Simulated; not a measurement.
# Ta4S8Co4, a composed functional: a self-consistent calculation at fixed positions

Program: an electronic-structure code (development build), plane waves with its own PAW datasets. The cell is a known structure type with other elements put in, at an estimated volume. It was generated, and needn't be a real material.

## Input

Lengths are in Å, energies in eV and positions fractional. Keys for the starting density, mixing and convergence are left out.

```yaml
crystal:
  lattice:
    - [7.258094, 0.0, 0.0]
    - [0.0, 5.57765, 0.0]
    - [-3.127656, 0.0, 6.194655]
  atoms:
    - { symbol: Ta, position: [0.4904, 0.4846, 0.1994] }
    - { symbol: Ta, position: [0.5096, 0.9846, 0.3006] }
    - { symbol: Ta, position: [0.5096, 0.5154, 0.8006] }
    - { symbol: Ta, position: [0.4904, 0.0154, 0.6994] }
    - { symbol: S, position: [0.1804, 0.7501, 0.091] }
    - { symbol: S, position: [0.8196, 0.2501, 0.409] }
    - { symbol: S, position: [0.8196, 0.2499, 0.909] }
    - { symbol: S, position: [0.1804, 0.7499, 0.591] }
    - { symbol: S, position: [0.7276, 0.7431, 0.6378] }
    - { symbol: S, position: [0.2724, 0.2431, 0.8622] }
    - { symbol: S, position: [0.2724, 0.2569, 0.3622] }
    - { symbol: S, position: [0.7276, 0.7569, 0.1378] }
    - { symbol: Co, position: [0.3985, 0.6526, 0.4442] }
    - { symbol: Co, position: [0.6015, 0.1526, 0.0558] }
    - { symbol: Co, position: [0.6015, 0.3474, 0.5558] }
    - { symbol: Co, position: [0.3985, 0.8474, 0.9442] }
kpoints:
  mp_grid: { grid: [3, 3, 3], shift: [0.0, 0.5, 0.5] }
magnetization:
  spin_polarized: false
scf:
  occupations: { method: fermi_dirac }
  lower_state_search: "off"
hamiltonian:
  pseudopotentials: { kind: paw }
  xc: { exchange: { rpw86: 0.34, pbe: 0.66 }, correlation: pbe }
basis:
  ecutwfc: 420
```

## Result

- Free energy: -67627.2009 eV per cell, -4226.7001 eV per atom (its zero depends on the PAW datasets)
- Energy extrapolated to zero smearing: -67627.0783 eV per cell
- Valence electrons: 168
- k-points at the start of the run: 10
- Spin: not polarised

Electrons near each atom are the smooth valence density's integral over a sphere (radii in Å: Ta 1.40, S 1.32, Co 1.39). The spheres may overlap, only waves up to 11 Å⁻¹ are summed, and the values aren't ionic charges.

| Atom | Electrons |
|---|---|
| Ta 1 | 11.85 |
| Ta 2 | 11.85 |
| Ta 3 | 11.85 |
| Ta 4 | 11.85 |
| S 5 | 5.47 |
| S 6 | 5.47 |
| S 7 | 5.47 |
| S 8 | 5.47 |
| S 9 | 5.58 |
| S 10 | 5.58 |
| S 11 | 5.58 |
| S 12 | 5.58 |
| Co 13 | 18.15 |
| Co 14 | 18.15 |
| Co 15 | 18.15 |
| Co 16 | 18.15 |

Long-wave Fourier components of the smooth valence density, as its integral over the cell times exp(-iG·r), in electrons:

| h k l | d, Å | Re | Im |
|---|---|---|---|
| 1 0 0 | 6.479 | -88.9 | 0.00 |
| 1 1 0 | 4.227 | 26.9 | 0.00 |
| 1 -1 0 | 4.227 | -26.9 | 0.00 |
| 0 1 1 | 4.145 | 20.4 | 0.00 |
| 0 1 -1 | 4.145 | 20.4 | 0.00 |
| 1 1 -1 | 4.097 | -23.2 | 0.00 |
| 1 -1 -1 | 4.097 | -23.2 | 0.00 |
| 1 0 -2 | 3.468 | -27.6 | 0.00 |
| 2 0 0 | 3.240 | 25.4 | 0.00 |
| 0 0 2 | 3.097 | 20.3 | 0.00 |
| 1 1 1 | 3.094 | -6.02 | 0.00 |
| 1 -1 1 | 3.094 | -6.02 | 0.00 |
| 2 1 -1 | 3.035 | 12.3 | 0.00 |
| 2 -1 -1 | 3.035 | 12.3 | 0.00 |

This state isn't known to be the ground state.
